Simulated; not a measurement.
# SeH2, r2SCAN: a self-consistent calculation at fixed positions

Program: an electronic-structure code (development build), plane waves with its own PAW datasets. The system is an isolated atom, molecule or cluster in a periodic box.

## Input

Lengths are in Å, energies in eV and positions fractional. Keys for the starting density, mixing and convergence are left out.

```yaml
crystal:
  lattice:
    - [8.856012, 0.0, 0.0]
    - [0.0, 9.240198, 0.0]
    - [0.0, 0.0, 8.939465]
  atoms:
    - { symbol: Se, position: [0.4278931, 0.495973311, 0.554934185] }
    - { symbol: H, position: [0.5721069, 0.410102295, 0.576101434] }
    - { symbol: H, position: [0.481013715, 0.589897705, 0.423898566] }
kpoints:
  mp_grid: { grid: [1, 1, 1], shift: [0.0, 0.0, 0.0] }
magnetization:
  spin_polarized: false
scf:
  occupations: { method: fermi_dirac, width: 0.038 }
  lower_state_search: "off"
hamiltonian:
  pseudopotentials: { kind: paw }
  xc: r2scan
basis:
  ecutwfc: 500
```

## Result

- Free energy: -5509.7446 eV per cell, -1836.5815 eV per atom (its zero depends on the PAW datasets)
- Energy extrapolated to zero smearing: -5509.7446 eV per cell
- Valence electrons: 18
- k-points at the start of the run: 1
- Spin: not polarised

Electrons near each atom are the smooth valence density's integral over a sphere (radii in Å: Se 1.40, H 0.66). The spheres may overlap, only waves up to 11 Å⁻¹ are summed, and the values aren't ionic charges.

| Atom | Electrons |
|---|---|
| Se 1 | 15.19 |
| H 2 | 0.66 |
| H 3 | 0.65 |

Long-wave Fourier components of the smooth valence density, as its integral over the cell times exp(-iG·r), in electrons:

| h k l | d, Å | Re | Im |
|---|---|---|---|
| 0 1 0 | 9.240 | -16.8 | -0.39 |
| 0 0 1 | 8.940 | -16.0 | 5.17 |
| 1 0 0 | 8.856 | -15.4 | -6.41 |
| 0 1 1 | 6.425 | 15.4 | -4.54 |
| 0 1 -1 | 6.425 | 14.6 | 5.31 |
| 1 1 0 | 6.394 | 14.5 | 6.41 |
| 1 -1 0 | 6.394 | 14.4 | 5.88 |
| 1 0 1 | 6.291 | 15.6 | 1.36 |
| 1 0 -1 | 6.291 | 11.8 | 10.2 |
| 1 1 1 | 5.200 | -15.1 | -1.56 |
| 1 1 -1 | 5.200 | -10.7 | -10.0 |
| 1 -1 1 | 5.200 | -14.4 | -1.08 |
| 1 -1 -1 | 5.200 | -11.4 | -9.43 |
| 0 2 0 | 4.620 | 14.0 | 0.68 |

This state isn't known to be the ground state.
